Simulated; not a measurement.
# O6Cr2, PBE +U with spin-orbit coupling: a self-consistent calculation at fixed positions

Program: an electronic-structure code (development build), plane waves with its own PAW datasets. The cell is strained, with displaced atoms. It was generated, and needn't be a real material.

## Input

Lengths are in Å, energies in eV and positions fractional. Keys for the starting density, mixing and convergence are left out.

```yaml
crystal:
  lattice:
    - [2.47077269, 4.29586747, 0.00350508]
    - [2.43884795, -4.27800051, -0.04086119]
    - [0.0447977, -0.02977627, -5.7532329]
  atoms:
    - { symbol: O, position: [0.13044086, 0.45413289, 0.75608402] }
    - { symbol: O, position: [0.47637394, 0.13898074, 0.25544634] }
    - { symbol: Cr, position: [0.88351882, 0.08301004, 0.76296782], spin: 3, spin_axis: [0.00779, -0.00518, -0.99996] }
    - { symbol: Cr, position: [0.08397812, 0.90351448, 0.26712431], spin: 3, spin_axis: [0.00779, -0.00518, -0.99996] }
    - { symbol: O, position: [0.87027971, 0.87986549, 0.01399748] }
    - { symbol: O, position: [0.88874085, 0.88600798, 0.4862757] }
    - { symbol: O, position: [0.659011, 0.2000829, 0.75752753] }
    - { symbol: O, position: [0.20853544, 0.66942693, 0.24227777] }
kpoints:
  mp_grid: { grid: [4, 4, 3], shift: [0.5, 0.5, 0.0] }
magnetization:
  noncollinear: true
  spin_orbit: true
scf:
  occupations: { method: fermi_dirac, width: 0.0751 }
hamiltonian:
  pseudopotentials: { kind: paw_fr }
  xc: pbe
  hubbard:
    projectors: all-electron-ortho-atomic
    sites: [{ species: Cr, l: d, u_eff: 2.2 }]
basis:
  ecutwfc: 420
```

## Result

- Free energy: -10148.7024 eV per cell, -1268.5878 eV per atom (its zero depends on the PAW datasets)
- Energy extrapolated to zero smearing: -10148.6902 eV per cell
- Valence electrons: 64
- k-points at the start of the run: 48
- Spin: spinor wavefunctions
- Total spin moment of the cell: about (0.0, 0.0, 0.0) μB

Electrons near each atom are the smooth valence density's integral over a sphere (radii in Å: O 0.95, Cr 1.40). The spheres may overlap, only waves up to 11 Å⁻¹ are summed, and the values aren't ionic charges. The spin moments are the program's own, under a smooth weight round each atom that overlaps its neighbours', so an atom can show some of a neighbour's spin and they needn't add up to the total.

| Atom | Electrons | Spin moment (x, y, z), μB |
|---|---|---|
| O 1 | 5.63 | 0.00, 0.00, 0.00 |
| O 2 | 5.55 | 0.00, 0.00, 0.01 |
| Cr 3 | 16.67 | 0.00, 0.00, -0.01 |
| Cr 4 | 16.88 | 0.00, 0.00, -0.01 |
| O 5 | 5.75 | 0.00, 0.00, 0.00 |
| O 6 | 5.87 | 0.00, 0.00, 0.00 |
| O 7 | 5.81 | 0.00, 0.00, 0.00 |
| O 8 | 5.67 | 0.00, 0.00, 0.01 |

Eigenvalues of the Hubbard occupation matrices (spin and orbital together):

- Cr 3 3d: 0.39 0.39 0.41 0.42 0.43 0.43 0.46 0.46 0.48 0.48
- Cr 4 3d: 0.37 0.37 0.42 0.42 0.43 0.43 0.47 0.47 0.49 0.49

Long-wave Fourier components of the smooth valence density, as its integral over the cell times exp(-iG·r), in electrons:

| h k l | d, Å | Re | Im |
|---|---|---|---|
| 0 0 1 | 5.753 | 0.27 | -1.04 |
| 1 -1 0 | 4.287 | 3.36 | 0.83 |
| 1 0 0 | 4.274 | 21.9 | 3.69 |
| 0 1 0 | 4.246 | 23.4 | 1.89 |
| 1 -1 -1 | 3.455 | 23.7 | 3.97 |
| 0 1 1 | 3.447 | 16.9 | -4.82 |
| 1 0 1 | 3.444 | -17.2 | 3.79 |
| 1 -1 1 | 3.420 | -24.8 | 0.88 |
| 1 0 -1 | 3.417 | 16.2 | -1.11 |
| 0 1 -1 | 3.387 | -17.9 | 3.22 |
| 0 0 2 | 2.876 | -26.0 | 4.00 |
| 2 -1 0 | 2.478 | 6.82 | 12.9 |
| 1 -2 0 | 2.462 | 6.79 | -13.2 |
| 1 1 0 | 2.454 | 15.3 | 19.8 |

This state isn't known to be the ground state.
